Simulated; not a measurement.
# Ti10S20Li10, PBE: a self-consistent calculation at fixed positions

Program: an electronic-structure code (development build), plane waves with its own PAW datasets. The cell is a slab in vacuum. It was generated, and needn't be a real material.

## Input

Lengths are in Å, energies in eV and positions fractional. Keys for the starting density, mixing and convergence are left out.

```yaml
crystal:
  lattice:
    - [3.334818, 0.0, 0.0]
    - [1.648778, 2.873477, 0.0]
    - [0.0, 0.0, 75.616965]
  atoms:
    - { symbol: Ti, position: [0.97756, 0.99879, 0.053474] }
    - { symbol: Ti, position: [0.00137, 0.957321, 0.135086] }
    - { symbol: Ti, position: [0.081979, 0.939097, 0.215633] }
    - { symbol: Ti, position: [0.068474, 0.954306, 0.303602] }
    - { symbol: Ti, position: [0.173028, 0.952636, 0.382638] }
    - { symbol: Ti, position: [0.160002, 0.905938, 0.466204] }
    - { symbol: Ti, position: [0.127309, 0.959106, 0.554319] }
    - { symbol: Ti, position: [0.217893, 0.890454, 0.633424] }
    - { symbol: Ti, position: [0.166376, 0.930083, 0.716838] }
    - { symbol: Ti, position: [0.287175, 0.92701, 0.802701] }
    - { symbol: S, position: [0.269176, 0.392276, 0.073883] }
    - { symbol: S, position: [0.458035, 0.369395, 0.157191] }
    - { symbol: S, position: [0.422643, 0.348937, 0.238955] }
    - { symbol: S, position: [0.357516, 0.218779, 0.320645] }
    - { symbol: S, position: [0.426945, 0.210269, 0.403995] }
    - { symbol: S, position: [0.453724, 0.328776, 0.489218] }
    - { symbol: S, position: [0.525688, 0.201634, 0.570445] }
    - { symbol: S, position: [0.430577, 0.265246, 0.65557] }
    - { symbol: S, position: [0.477655, 0.252452, 0.740081] }
    - { symbol: S, position: [0.572161, 0.187091, 0.821083] }
    - { symbol: S, position: [0.756396, 0.631893, 0.032254] }
    - { symbol: S, position: [0.702757, 0.698, 0.115027] }
    - { symbol: S, position: [0.778635, 0.561189, 0.201603] }
    - { symbol: S, position: [0.713912, 0.628476, 0.28437] }
    - { symbol: S, position: [0.752618, 0.668879, 0.366808] }
    - { symbol: S, position: [0.749209, 0.633578, 0.445835] }
    - { symbol: S, position: [0.763188, 0.662149, 0.536657] }
    - { symbol: S, position: [0.866229, 0.493592, 0.614596] }
    - { symbol: S, position: [0.919978, 0.541939, 0.699265] }
    - { symbol: S, position: [0.905154, 0.449015, 0.782163] }
    - { symbol: Li, position: [0.940084, 0.007146, 0.010784] }
    - { symbol: Li, position: [0.013606, 0.00142, 0.092818] }
    - { symbol: Li, position: [0.007092, 0.030413, 0.176375] }
    - { symbol: Li, position: [0.108922, 0.981571, 0.259409] }
    - { symbol: Li, position: [0.037269, 0.981644, 0.342063] }
    - { symbol: Li, position: [0.151652, 0.888887, 0.424181] }
    - { symbol: Li, position: [0.1622, 0.005435, 0.510412] }
    - { symbol: Li, position: [0.101266, 0.000581, 0.593792] }
    - { symbol: Li, position: [0.16475, 0.929508, 0.675232] }
    - { symbol: Li, position: [0.171607, 0.894009, 0.758356] }
kpoints:
  mp_grid: { grid: [6, 6, 1], shift: [0.5, 0.0, 0.0] }
magnetization:
  spin_polarized: false
scf:
  occupations: { method: gaussian, width: 0.1634 }
  lower_state_search: "off"
hamiltonian:
  pseudopotentials: { kind: paw }
  xc: pbe
basis:
  ecutwfc: 420
```

## Result

- Free energy: -45131.5118 eV per cell, -1128.2878 eV per atom (its zero depends on the PAW datasets)
- Energy extrapolated to zero smearing: -45131.3444 eV per cell
- Valence electrons: 270
- k-points at the start of the run: 18
- Spin: not polarised

Electrons near each atom are the smooth valence density's integral over a sphere (radii in Å: Ti 1.40, S 1.32, Li 1.40). The spheres may overlap, only waves up to 11 Å⁻¹ are summed, and the values aren't ionic charges.

| Atom | Electrons |
|---|---|
| Ti 1 | 11.10 |
| Ti 2 | 11.16 |
| Ti 3 | 11.58 |
| Ti 4 | 11.58 |
| Ti 5 | 11.64 |
| Ti 6 | 10.98 |
| Ti 7 | 11.74 |
| Ti 8 | 11.18 |
| Ti 9 | 11.20 |
| Ti 10 | 11.44 |
| S 11 | 5.53 |
| S 12 | 5.50 |
| S 13 | 5.39 |
| S 14 | 5.76 |
| S 15 | 5.53 |
| S 16 | 5.40 |
| S 17 | 5.75 |
| S 18 | 5.46 |
| S 19 | 5.42 |
| S 20 | 5.51 |
| S 21 | 5.48 |
| S 22 | 5.52 |
| S 23 | 5.85 |
| S 24 | 5.51 |
| S 25 | 5.77 |
| S 26 | 5.50 |
| S 27 | 5.60 |
| S 28 | 5.61 |
| S 29 | 5.63 |
| S 30 | 5.51 |
| Li 31 | 2.68 |
| Li 32 | 3.13 |
| Li 33 | 3.08 |
| Li 34 | 2.84 |
| Li 35 | 2.89 |
| Li 36 | 3.05 |
| Li 37 | 2.76 |
| Li 38 | 3.11 |
| Li 39 | 2.98 |
| Li 40 | 3.08 |

Long-wave Fourier components of the smooth valence density, as its integral over the cell times exp(-iG·r), in electrons:

| h k l | d, Å | Re | Im |
|---|---|---|---|
| 0 0 1 | 75.617 | -45.7 | -24.7 |
| 0 0 2 | 37.809 | -26.2 | -37.8 |
| 0 0 3 | 25.206 | -2.65 | -34.8 |
| 0 0 4 | 18.904 | 4.43 | -23.5 |
| 0 0 5 | 15.123 | 11.2 | -5.28 |
| 0 0 6 | 12.603 | -1.88 | -1.19 |
| 0 0 7 | 10.802 | -8.12 | -3.29 |
| 0 0 8 | 9.452 | -18.6 | -5.94 |
| 0 0 9 | 8.402 | -5.55 | -16.2 |
| 0 0 10 | 7.562 | 1.96 | -19.0 |
| 0 0 11 | 6.874 | 10.3 | -19.1 |
| 0 0 12 | 6.301 | -63.4 | 59.7 |
| 0 0 13 | 5.817 | 16.1 | -4.12 |
| 0 0 14 | 5.401 | 12.2 | -1.08 |

This state isn't known to be the ground state.
